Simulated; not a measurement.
# Co2Nb2Sn2, PBE: a self-consistent calculation at fixed positions

Program: an electronic-structure code (development build), plane waves with its own PAW datasets. The cell is strained, with displaced atoms. It was generated, and needn't be a real material.

## Input

Lengths are in Å, energies in eV and positions fractional. Keys for the starting density, mixing and convergence are left out.

```yaml
crystal:
  lattice:
    - [-2.972886, 0.037536, 2.945274]
    - [2.939796, 0.077316, 2.912184]
    - [0.039779, 5.832165, 0.114852]
  atoms:
    - { symbol: Co, position: [0.059003, 0.007518, 0.50969] }
    - { symbol: Co, position: [0.561314, 0.518846, 0.003814] }
    - { symbol: Nb, position: [0.071006, 0.020353, 0.038568] }
    - { symbol: Nb, position: [0.539847, 0.511944, 0.497517] }
    - { symbol: Sn, position: [0.003028, 0.526377, 0.231074] }
    - { symbol: Sn, position: [0.502162, 0.967644, 0.795281] }
kpoints:
  mp_grid: { grid: [4, 4, 3], shift: [0.5, 0.5, 0.5] }
magnetization:
  spin_polarized: false
scf:
  occupations: { method: fermi_dirac }
  lower_state_search: "off"
hamiltonian:
  pseudopotentials: { kind: paw }
  xc: pbe
basis:
  ecutwfc: 420
```

## Result

- Free energy: -31397.3599 eV per cell, -5232.8933 eV per atom (its zero depends on the PAW datasets)
- Energy extrapolated to zero smearing: -31397.2528 eV per cell
- Valence electrons: 88
- k-points at the start of the run: 24
- Spin: not polarised

Electrons near each atom are the smooth valence density's integral over a sphere (radii in Å: Co 1.39, Nb 1.40, Sn 1.40). The spheres may overlap, only waves up to 11 Å⁻¹ are summed, and the values aren't ionic charges.

| Atom | Electrons |
|---|---|
| Co 1 | 16.72 |
| Co 2 | 17.23 |
| Nb 3 | 11.94 |
| Nb 4 | 11.38 |
| Sn 5 | 13.30 |
| Sn 6 | 13.17 |

Long-wave Fourier components of the smooth valence density, as the integral over the cell of the density times exp(-iG·r), in electrons:

| h k l | d, Å | Re | Im |
|---|---|---|---|
| 0 0 1 | 5.828 | 4.51 | -2.57 |
| 1 0 0 | 4.184 | -0.49 | -1.56 |
| 0 1 0 | 4.136 | 0.00 | 4.34 |
| 0 1 1 | 3.434 | -10.6 | 18.2 |
| 1 0 1 | 3.429 | -12.8 | -13.5 |
| 1 0 -1 | 3.370 | -11.6 | 22.7 |
| 0 1 -1 | 3.315 | -9.85 | -15.0 |
| 1 -1 0 | 2.956 | 20.9 | -10.0 |
| 1 1 0 | 2.927 | 18.3 | -16.9 |
| 0 0 2 | 2.914 | 22.6 | -2.55 |
| 1 1 1 | 2.658 | -1.96 | -3.09 |
| 1 -1 -1 | 2.651 | -0.03 | 0.88 |
| 1 -1 1 | 2.622 | -5.74 | -0.55 |
| 1 1 -1 | 2.575 | -5.86 | -1.69 |

This state isn't known to be the ground state. Spin polarisation was switched off, and a magnetic state may lie much lower.
